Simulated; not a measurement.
# CeSi2Cr2C, r2SCAN +U: a self-consistent calculation at fixed positions

Program: an electronic-structure code (development build), plane waves with its own PAW datasets. The cell is a slab in vacuum. It was generated, and needn't be a real material.

## Input

Lengths are in Å, energies in eV and positions fractional. Keys for the starting density, mixing and convergence are left out.

```yaml
crystal:
  lattice:
    - [5.368117, 0.0, 0.0]
    - [0.086056, -4.160583, 0.0]
    - [0.0, 0.0, 19.2343585]
  atoms:
    - { symbol: Ce, position: [0.021531, 0.952241, 0.44453287], spin: 1.0 }
    - { symbol: Si, position: [0.199222, 0.535022, 0.55808248], spin: 0.0 }
    - { symbol: Si, position: [0.797218, 0.52538, 0.55772833], spin: 0.0 }
    - { symbol: Cr, position: [0.481571, 0.505716, 0.44191752], spin: 3.0 }
    - { symbol: Cr, position: [0.505638, 0.039101, 0.54040676], spin: 3.0 }
    - { symbol: C, position: [0.475056, 0.969806, 0.45559829], spin: 0.0 }
kpoints:
  mp_grid: { grid: [4, 4, 1], shift: [0.0, 0.0, 0.0] }
magnetization:
  spin_polarized: true
scf:
  occupations: { method: methfessel_paxton, width: 0.0461 }
hamiltonian:
  pseudopotentials: { kind: paw }
  xc: r2scan
  hubbard:
    projectors: atomic
    sites:
      - { species: Ce, l: f, u_eff: 3.09 }
      - { species: Cr, l: d, u_eff: 6.69 }
efield:
  axis: 3
  dipole_correction: true
  amplitude: -0.1
basis:
  ecutwfc: 500
```

## Result

- Free energy: -14873.5836 eV per cell, -2478.9306 eV per atom (its zero depends on the PAW datasets)
- Energy extrapolated to zero smearing: -14873.5835 eV per cell
- Valence electrons: 52
- k-points at the start of the run: 10
- Spin: collinear
- Total spin moment of the cell: about 9.4 μB

Electrons near each atom are the smooth valence density's integral over a sphere (radii in Å: Ce 1.40, Si 1.40, Cr 1.40, C 1.06). The spheres may overlap, only waves up to 11 Å⁻¹ are summed, and the values aren't ionic charges. The spin moments are the program's own, from other spheres that don't overlap.

| Atom | Electrons | Spin moment, μB |
|---|---|---|
| Ce 1 | 9.34 | 1.00 |
| Si 2 | 3.39 | -0.03 |
| Si 3 | 3.36 | -0.04 |
| Cr 4 | 13.42 | 3.20 |
| Cr 5 | 13.97 | 2.43 |
| C 6 | 4.12 | -0.53 |

Long-wave Fourier components of the smooth valence density, as its integral over the cell times exp(-iG·r), in electrons:

| h k l | d, Å | Re | Im |
|---|---|---|---|
| 0 0 1 | 19.234 | -48.3 | -3.70 |
| 0 0 2 | 9.617 | 38.4 | 6.55 |
| 0 0 3 | 6.412 | -25.0 | -7.96 |
| 1 0 0 | 5.367 | -17.6 | -2.68 |
| 1 0 1 | 5.170 | 15.7 | 2.61 |
| 1 0 -1 | 5.170 | 17.9 | 2.32 |
| 0 0 4 | 4.809 | 11.1 | 7.72 |
| 1 0 2 | 4.687 | -12.4 | -2.00 |
| 1 0 -2 | 4.687 | -16.6 | -1.78 |
| 0 1 0 | 4.161 | 5.31 | 1.12 |
| 1 0 3 | 4.115 | 8.33 | 0.90 |
| 1 0 -3 | 4.115 | 13.6 | 1.30 |
| 0 1 1 | 4.066 | -4.02 | 1.29 |
| 0 1 -1 | 4.066 | -6.82 | -3.18 |

This state isn't known to be the ground state. An open f shell has many self-consistent states, and a run often ends in a higher one.
